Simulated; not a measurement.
# MnCl2, PBE +U with spin-orbit coupling: a self-consistent calculation at fixed positions

Program: an electronic-structure code (development build), plane waves with its own PAW datasets. The cell is disordered. It was generated, and needn't be a real material.

## Input

Lengths are in Å, energies in eV and positions fractional. Keys for the starting density, mixing and convergence are left out.

```yaml
crystal:
  lattice:
    - [3.723089, 0.138822, -0.024837]
    - [-0.100479, 4.454563, 0.415939]
    - [-0.519578, -0.461083, 4.137324]
  atoms:
    - { symbol: Mn, position: [0.178259, 0.032588, 0.681169], spin: 4.5, spin_axis: [0.42244, -0.38643, -0.81989] }
    - { symbol: Cl, position: [0.626502, 0.231033, 0.218667] }
    - { symbol: Cl, position: [0.701444, 0.553864, 0.737629] }
kpoints:
  mp_grid: { grid: [5, 4, 4], shift: [0.0, 0.5, 0.5] }
magnetization:
  noncollinear: true
  spin_orbit: true
scf:
  occupations: { method: methfessel_paxton, width: 0.1136 }
hamiltonian:
  pseudopotentials: { kind: paw_fr }
  xc: pbe
  hubbard:
    projectors: all-electron-ortho-atomic
    sites: [{ species: Mn, l: d, u_eff: 1.98 }]
basis:
  ecutwfc: 420
```

## Result

- Free energy: -6058.1131 eV per cell, -2019.3710 eV per atom (its zero depends on the PAW datasets)
- Energy extrapolated to zero smearing: -6058.1131 eV per cell
- Valence electrons: 29
- k-points at the start of the run: 80
- Spin: spinor wavefunctions
- Total spin moment of the cell: about (2.1, -1.9, -4.1) μB

Electrons near each atom are the smooth valence density's integral over a sphere (radii in Å: Mn 1.40, Cl 1.28). The spheres may overlap, only waves up to 11 Å⁻¹ are summed, and the values aren't ionic charges. The spin moments are the program's own, under a smooth weight round each atom that overlaps its neighbours', so an atom can show some of a neighbour's spin and they needn't add up to the total.

| Atom | Electrons | Spin moment (x, y, z), μB |
|---|---|---|
| Mn 1 | 13.46 | 1.82, -1.66, -3.53 |
| Cl 2 | 6.23 | 0.03, -0.02, -0.05 |
| Cl 3 | 6.24 | 0.03, -0.02, -0.05 |

Eigenvalues of the Hubbard occupation matrices (spin and orbital together):

- Mn 1 3d: 0.02 0.02 0.04 0.06 0.08 1.00 1.00 1.00 1.00 1.00

Long-wave Fourier components of the smooth valence density, as the integral over the cell of the density times exp(-iG·r), in electrons:

| h k l | d, Å | Re | Im |
|---|---|---|---|
| 0 1 0 | 4.474 | 7.68 | -5.82 |
| 0 0 1 | 4.157 | -4.39 | 10.8 |
| 1 0 0 | 3.692 | 0.40 | -2.66 |
| 0 1 -1 | 3.066 | -1.05 | -5.26 |
| 0 1 1 | 3.026 | -6.65 | 5.47 |
| 1 0 -1 | 2.965 | -9.69 | -1.34 |
| 1 1 0 | 2.865 | 4.20 | -10.3 |
| 1 -1 0 | 2.831 | 5.44 | -12.3 |
| 1 0 1 | 2.593 | 4.94 | 8.49 |
| 1 1 -1 | 2.494 | -13.2 | 3.91 |
| 1 -1 -1 | 2.450 | -9.84 | -5.49 |
| 1 1 1 | 2.244 | 10.3 | 4.50 |
| 1 -1 1 | 2.243 | 3.93 | 10.0 |
| 0 2 0 | 2.237 | 7.38 | -5.18 |

This state isn't known to be the ground state.
